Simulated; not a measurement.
# Li16Ge16, a composed functional: a self-consistent calculation at fixed positions

Program: an electronic-structure code (development build), plane waves with its own PAW datasets. The cell is a crystal's, with a point defect. It was generated, and needn't be a real material.

## Input

Lengths are in Å, energies in eV and positions fractional. Keys for the starting density, mixing and convergence are left out.

```yaml
crystal:
  lattice:
    - [-4.833368, 4.800445, 7.879823]
    - [4.747992, -4.81016, 2.584033]
    - [4.855467, 4.912778, 2.575833]
  atoms:
    - { symbol: Li, position: [0.256412, 0.4081, 0.044148] }
    - { symbol: Ge, position: [0.764642, 0.93232, 0.060142] }
    - { symbol: Ge, position: [0.023639, 0.506548, 0.143985] }
    - { symbol: Ge, position: [0.575279, 0.998196, 0.138429] }
    - { symbol: Ge, position: [0.324737, 0.676573, 0.468198] }
    - { symbol: Ge, position: [0.858772, 0.194803, 0.448669] }
    - { symbol: Ge, position: [0.309629, 0.376694, 0.350499] }
    - { symbol: Ge, position: [0.828544, 0.864694, 0.352924] }
    - { symbol: Ge, position: [0.243322, 0.08877, 0.90456] }
    - { symbol: Ge, position: [0.757245, 0.595578, 0.926471] }
    - { symbol: Ge, position: [0.474847, 0.01347, 0.838096] }
    - { symbol: Ge, position: [0.98452, 0.540497, 0.814383] }
    - { symbol: Ge, position: [0.126192, 0.830842, 0.578664] }
    - { symbol: Ge, position: [0.625321, 0.275826, 0.548958] }
    - { symbol: Ge, position: [0.202496, 0.133783, 0.658291] }
    - { symbol: Ge, position: [0.659249, 0.59249, 0.643915] }
    - { symbol: Li, position: [0.01999, 0.195488, 0.90429] }
    - { symbol: Li, position: [0.503668, 0.705583, 0.974135] }
    - { symbol: Li, position: [0.226415, 0.754195, 0.236174] }
    - { symbol: Li, position: [0.712777, 0.248283, 0.19535] }
    - { symbol: Li, position: [0.041237, 0.324384, 0.568948] }
    - { symbol: Li, position: [0.574125, 0.884573, 0.479268] }
    - { symbol: Li, position: [0.091236, 0.0447, 0.300721] }
    - { symbol: Li, position: [0.593404, 0.549702, 0.330121] }
    - { symbol: Li, position: [0.004222, 0.786574, 0.030107] }
    - { symbol: Li, position: [0.511514, 0.319379, 0.014249] }
    - { symbol: Li, position: [0.24093, 0.693159, 0.829534] }
    - { symbol: Li, position: [0.781203, 0.232032, 0.789809] }
    - { symbol: Ge, position: [0.453358, 0.16303, 0.443874] }
    - { symbol: Li, position: [0.91807, 0.622496, 0.418705] }
    - { symbol: Li, position: [0.37825, 0.441292, 0.676047] }
    - { symbol: Li, position: [0.925746, 0.942582, 0.662962] }
kpoints:
  mp_grid: { grid: [2, 3, 3], shift: [0.5, 0.5, 0.0] }
magnetization:
  spin_polarized: false
scf:
  occupations: { method: fermi_dirac, width: 0.0249 }
  lower_state_search: "off"
hamiltonian:
  pseudopotentials: { kind: paw }
  xc: { exchange: r2scan, correlation: pbesol }
basis:
  ecutwfc: 500
```

## Result

- Free energy: -72220.4287 eV per cell, -2256.8884 eV per atom (its zero depends on the PAW datasets)
- Energy extrapolated to zero smearing: -72220.4248 eV per cell
- Valence electrons: 272
- k-points at the start of the run: 9
- Spin: not polarised

Electrons near each atom are the smooth valence density's integral over a sphere (radii in Å: Li 1.40, Ge 1.40). The spheres may overlap, only waves up to 11 Å⁻¹ are summed, and the values aren't ionic charges.

| Atom | Electrons |
|---|---|
| Li 1 | 2.87 |
| Ge 2 | 13.34 |
| Ge 3 | 13.10 |
| Ge 4 | 13.38 |
| Ge 5 | 13.12 |
| Ge 6 | 13.09 |
| Ge 7 | 13.17 |
| Ge 8 | 13.23 |
| Ge 9 | 13.56 |
| Ge 10 | 13.06 |
| Ge 11 | 13.03 |
| Ge 12 | 13.26 |
| Ge 13 | 13.36 |
| Ge 14 | 13.57 |
| Ge 15 | 13.89 |
| Ge 16 | 13.16 |
| Li 17 | 2.91 |
| Li 18 | 2.74 |
| Li 19 | 2.86 |
| Li 20 | 3.27 |
| Li 21 | 3.04 |
| Li 22 | 2.90 |
| Li 23 | 2.77 |
| Li 24 | 2.85 |
| Li 25 | 3.12 |
| Li 26 | 2.78 |
| Li 27 | 2.89 |
| Li 28 | 2.87 |
| Ge 29 | 13.34 |
| Li 30 | 3.00 |
| Li 31 | 3.07 |
| Li 32 | 2.89 |

Long-wave Fourier components of the smooth valence density, as its integral over the cell times exp(-iG·r), in electrons:

| h k l | d, Å | Re | Im |
|---|---|---|---|
| 1 0 0 | 9.258 | -4.93 | 7.10 |
| 0 0 1 | 6.923 | -25.0 | 9.69 |
| 1 -1 0 | 6.772 | -6.73 | -22.0 |
| 1 0 1 | 6.689 | 22.8 | 18.2 |
| 0 1 0 | 6.628 | 14.8 | -6.27 |
| 0 1 1 | 5.440 | 5.05 | 13.1 |
| 1 -1 1 | 4.861 | 31.6 | 7.71 |
| 1 0 -1 | 4.839 | -2.53 | 11.9 |
| 1 -1 -1 | 4.822 | -50.2 | 2.52 |
| 2 -1 0 | 4.757 | -8.86 | 4.89 |
| 2 0 0 | 4.629 | -17.4 | -3.45 |
| 1 1 0 | 4.610 | -32.0 | 15.6 |
| 2 0 1 | 4.604 | 28.9 | -10.5 |
| 1 1 1 | 4.569 | -7.04 | -11.4 |

This state isn't known to be the ground state.
